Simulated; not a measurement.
# Li4Co4F16S, a composed functional: a self-consistent calculation at fixed positions

Program: an electronic-structure code (development build), plane waves with its own PAW datasets. The cell is a crystal's, with a point defect. It was generated, and needn't be a real material.

## Input

Lengths are in Å, energies in eV and positions fractional. Keys for the starting density, mixing and convergence are left out.

```yaml
crystal:
  lattice:
    - [5.596155, -0.012714, 0.018348]
    - [-0.021759, 9.612969, 0.053605]
    - [-2.326344, 0.034448, 5.106202]
  atoms:
    - { symbol: Li, position: [0.494346, 0.245254, 0.995805] }
    - { symbol: Li, position: [0.501612, 0.75635, 4.4e-05] }
    - { symbol: Li, position: [0.481022, 0.99928, 0.490381] }
    - { symbol: Li, position: [0.502775, 0.49874, 0.522971] }
    - { symbol: Co, position: [0.988279, 0.008618, 0.004412] }
    - { symbol: Co, position: [0.990797, 0.489345, 0.996907] }
    - { symbol: Co, position: [0.002199, 0.246694, 0.500529] }
    - { symbol: Co, position: [0.973116, 0.744837, 0.493515] }
    - { symbol: F, position: [0.837547, 0.405194, 0.643047] }
    - { symbol: F, position: [0.845137, 0.894907, 0.667443] }
    - { symbol: F, position: [0.15412, 0.14448, 0.847567] }
    - { symbol: F, position: [0.145085, 0.638734, 0.837555] }
    - { symbol: F, position: [0.161969, 0.101267, 0.365862] }
    - { symbol: F, position: [0.144302, 0.584165, 0.327082] }
    - { symbol: F, position: [0.841604, 0.354856, 0.150316] }
    - { symbol: F, position: [0.833995, 0.868681, 0.164369] }
    - { symbol: F, position: [0.335945, 0.336796, 0.639782] }
    - { symbol: F, position: [0.321865, 0.837642, 0.632877] }
    - { symbol: F, position: [0.695618, 0.097431, 0.882461] }
    - { symbol: F, position: [0.681664, 0.585363, 0.873212] }
    - { symbol: F, position: [0.665309, 0.162181, 0.372704] }
    - { symbol: F, position: [0.66313, 0.658736, 0.378818] }
    - { symbol: F, position: [0.331628, 0.425581, 0.121548] }
    - { symbol: F, position: [0.32139, 0.922754, 0.130482] }
    - { symbol: S, position: [0.663945, 0.517917, 0.110831] }
kpoints:
  mp_grid: { grid: [4, 2, 4], shift: [0.0, 0.5, 0.5] }
magnetization:
  spin_polarized: false
scf:
  occupations: { method: fermi_dirac }
  lower_state_search: "off"
hamiltonian:
  pseudopotentials: { kind: paw }
  xc: { exchange: r2scan, correlation: pbe }
basis:
  ecutwfc: 500
```

## Result

- Free energy: -35207.7298 eV per cell, -1408.3092 eV per atom (its zero depends on the PAW datasets)
- Energy extrapolated to zero smearing: -35207.5765 eV per cell
- Valence electrons: 198
- k-points at the start of the run: 16
- Spin: not polarised

Electrons near each atom are the smooth valence density's integral over a sphere (radii in Å: Li 1.40, Co 1.39, F 0.96, S 1.32). The spheres may overlap, only waves up to 11 Å⁻¹ are summed, and the values aren't ionic charges.

| Atom | Electrons |
|---|---|
| Li 1 | 3.23 |
| Li 2 | 3.08 |
| Li 3 | 3.27 |
| Li 4 | 3.39 |
| Co 5 | 17.26 |
| Co 6 | 17.67 |
| Co 7 | 16.74 |
| Co 8 | 16.79 |
| F 9 | 6.75 |
| F 10 | 6.71 |
| F 11 | 6.73 |
| F 12 | 6.72 |
| F 13 | 6.73 |
| F 14 | 6.74 |
| F 15 | 6.81 |
| F 16 | 6.73 |
| F 17 | 6.76 |
| F 18 | 6.72 |
| F 19 | 6.82 |
| F 20 | 7.00 |
| F 21 | 6.73 |
| F 22 | 6.81 |
| F 23 | 6.78 |
| F 24 | 6.76 |
| S 25 | 6.72 |

Long-wave Fourier components of the smooth valence density, as its integral over the cell times exp(-iG·r), in electrons:

| h k l | d, Å | Re | Im |
|---|---|---|---|
| 0 1 0 | 9.612 | -5.89 | -2.64 |
| 0 0 1 | 5.114 | 3.43 | -2.57 |
| 1 0 0 | 5.100 | 52.7 | 8.18 |
| 0 2 0 | 4.806 | 9.35 | -2.65 |
| 1 0 -1 | 4.708 | -3.15 | 0.89 |
| 0 1 1 | 4.536 | -2.02 | -0.50 |
| 1 1 0 | 4.506 | -1.05 | -4.96 |
| 1 -1 0 | 4.504 | 4.48 | -2.09 |
| 0 1 -1 | 4.494 | -3.52 | -2.88 |
| 1 -1 -1 | 4.244 | -0.77 | 1.90 |
| 1 1 -1 | 4.211 | 6.39 | -1.17 |
| 0 2 1 | 3.522 | 54.8 | -3.96 |
| 1 2 0 | 3.499 | 1.32 | -1.33 |
| 1 -2 0 | 3.497 | 0.62 | 2.27 |

This state isn't known to be the ground state.
